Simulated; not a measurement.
# Pd7Sn2Cs4, PBEsol +U: a self-consistent calculation at fixed positions

Program: an electronic-structure code (development build), plane waves with its own PAW datasets. The cell is a known structure type with other elements put in, at an estimated volume. It was generated, and needn't be a real material.

## Input

Lengths are in Å, energies in eV and positions fractional. Keys for the starting density, mixing and convergence are left out.

```yaml
crystal:
  lattice:
    - [6.708681, 0.0, 0.0]
    - [-3.354341, 5.809891, 0.0]
    - [-3.354341, 1.936627, 9.551666]
  atoms:
    - { symbol: Pd, position: [0.78747, 0.21253, 0.77031] }
    - { symbol: Pd, position: [0.78747, 0.80463, 0.77031] }
    - { symbol: Pd, position: [0.19537, 0.21253, 0.77031] }
    - { symbol: Pd, position: [0.21253, 0.78747, 0.22969] }
    - { symbol: Pd, position: [0.80463, 0.78747, 0.22969] }
    - { symbol: Pd, position: [0.21253, 0.19537, 0.22969] }
    - { symbol: Pd, position: [0.0, 0.0, 0.0] }
    - { symbol: Sn, position: [0.45008, 0.54992, 0.35024] }
    - { symbol: Sn, position: [0.54992, 0.45008, 0.64976] }
    - { symbol: Cs, position: [0.18684, 0.81316, 0.56052] }
    - { symbol: Cs, position: [0.81316, 0.18684, 0.43948] }
    - { symbol: Cs, position: [0.31482, 0.68518, 0.94446] }
    - { symbol: Cs, position: [0.68518, 0.31482, 0.05554] }
kpoints:
  mp_grid: { grid: [3, 3, 2], shift: [0.0, 0.0, 0.5] }
magnetization:
  spin_polarized: false
scf:
  occupations: { method: fermi_dirac, width: 0.011 }
  lower_state_search: "off"
hamiltonian:
  pseudopotentials: { kind: paw }
  xc: pbesol
  hubbard:
    projectors: all-electron-ortho-atomic
    sites: [{ species: Pd, l: d, u_eff: 2.21 }]
basis:
  ecutwfc: 420
```

## Result

- Free energy: -82586.4058 eV per cell, -6352.8004 eV per atom (its zero depends on the PAW datasets)
- Energy extrapolated to zero smearing: -82586.4003 eV per cell
- Valence electrons: 190
- k-points at the start of the run: 6
- Spin: not polarised

Electrons near each atom are the smooth valence density's integral over a sphere (radii in Å: Pd 1.40, Sn 1.40, Cs 1.40). The spheres may overlap, only waves up to 11 Å⁻¹ are summed, and the values aren't ionic charges.

| Atom | Electrons |
|---|---|
| Pd 1 | 17.27 |
| Pd 2 | 17.27 |
| Pd 3 | 17.27 |
| Pd 4 | 17.27 |
| Pd 5 | 17.27 |
| Pd 6 | 17.27 |
| Pd 7 | 17.27 |
| Sn 8 | 12.36 |
| Sn 9 | 12.36 |
| Cs 10 | 6.69 |
| Cs 11 | 6.69 |
| Cs 12 | 6.68 |
| Cs 13 | 6.68 |

Eigenvalues of the Hubbard occupation matrices (for one spin):

- Pd 1 4d: 0.94 0.94 0.97 0.99 0.99
- Pd 2 4d: 0.94 0.94 0.96 0.99 0.99
- Pd 3 4d: 0.94 0.94 0.96 0.99 0.99
- Pd 4 4d: 0.94 0.94 0.97 0.99 0.99
- Pd 5 4d: 0.94 0.94 0.96 0.99 0.99
- Pd 6 4d: 0.94 0.94 0.96 0.99 0.99
- Pd 7 4d: 0.95 0.95 0.97 0.99 0.99

Long-wave Fourier components of the smooth valence density, as its integral over the cell times exp(-iG·r), in electrons:

| h k l | d, Å | Re | Im |
|---|---|---|---|
| 0 0 1 | 9.552 | 15.2 | 0.00 |
| 0 1 0 | 5.694 | 19.0 | 0.00 |
| 1 -1 -1 | 5.694 | 19.0 | 0.00 |
| 1 0 0 | 5.694 | 19.0 | 0.00 |
| 0 1 1 | 5.384 | 51.6 | 0.00 |
| 1 -1 0 | 5.384 | 51.6 | 0.00 |
| 1 0 -1 | 5.384 | 51.6 | 0.00 |
| 0 0 2 | 4.776 | -62.6 | 0.00 |
| 0 1 -1 | 4.512 | -5.81 | 0.00 |
| 1 0 1 | 4.512 | -5.81 | 0.00 |
| 1 -1 -2 | 4.512 | -5.82 | 0.00 |
| 0 1 2 | 4.080 | -0.55 | 0.00 |
| 1 -1 1 | 4.080 | -0.54 | 0.00 |
| 1 0 -2 | 4.080 | -0.55 | 0.00 |

This state isn't known to be the ground state.
